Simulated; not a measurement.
# Zn2AgHf, PBE: a self-consistent calculation at fixed positions

Program: an electronic-structure code (development build), plane waves with its own PAW datasets. The cell is a known structure type with other elements put in, then strained and with its atoms displaced. It was generated, and needn't be a real material.

## Input

Lengths are in Å, energies in eV and positions fractional. Keys for the starting density, mixing and convergence are left out.

```yaml
crystal:
  lattice:
    - [-0.011391, 3.180607, 3.175362]
    - [3.3471, -0.071315, 3.235285]
    - [3.278419, 3.17185, -0.002634]
  atoms:
    - { symbol: Zn, position: [0.944714, 0.003337, 0.035048] }
    - { symbol: Zn, position: [0.709956, 0.693534, 0.831027] }
    - { symbol: Ag, position: [0.484048, 0.550197, 0.488393] }
    - { symbol: Hf, position: [0.273172, 0.312359, 0.207085] }
kpoints:
  mp_grid: { grid: [5, 5, 5], shift: [0.0, 0.5, 0.0] }
magnetization:
  spin_polarized: false
scf:
  occupations: { method: fermi_dirac }
  lower_state_search: "off"
hamiltonian:
  pseudopotentials: { kind: paw }
  xc: pbe
basis:
  ecutwfc: 420
```

## Result

- Free energy: -29949.3706 eV per cell, -7487.3426 eV per atom (its zero depends on the PAW datasets)
- Energy extrapolated to zero smearing: -29949.3455 eV per cell
- Valence electrons: 69
- k-points at the start of the run: 63
- Spin: not polarised

Electrons near each atom are the smooth valence density's integral over a sphere (radii in Å: Zn 1.40, Ag 1.40, Hf 1.40). The spheres may overlap, only waves up to 11 Å⁻¹ are summed, and the values aren't ionic charges.

| Atom | Electrons |
|---|---|
| Zn 1 | 11.43 |
| Zn 2 | 11.40 |
| Ag 3 | 18.35 |
| Hf 4 | 24.06 |

Long-wave Fourier components of the smooth valence density, as its integral over the cell times exp(-iG·r), in electrons:

| h k l | d, Å | Re | Im |
|---|---|---|---|
| 0 1 0 | 3.823 | -15.3 | -5.13 |
| 1 0 0 | 3.729 | -10.8 | -8.56 |
| 0 0 1 | 3.719 | 4.64 | -13.8 |
| 1 1 1 | 3.712 | 1.21 | 12.6 |
| 0 1 1 | 3.317 | -5.38 | -1.76 |
| 1 0 1 | 3.211 | -4.71 | 3.38 |
| 1 1 0 | 3.206 | -1.45 | 4.33 |
| 1 -1 0 | 2.336 | 36.7 | 9.35 |
| 1 2 1 | 2.325 | 33.7 | -9.35 |
| 0 1 -1 | 2.291 | 31.6 | -5.53 |
| 1 0 -1 | 2.286 | 33.5 | 3.31 |
| 1 1 2 | 2.280 | 37.1 | -4.27 |
| 2 1 1 | 2.247 | 34.9 | -0.46 |
| 0 2 1 | 2.015 | 6.34 | 7.21 |

This state isn't known to be the ground state.
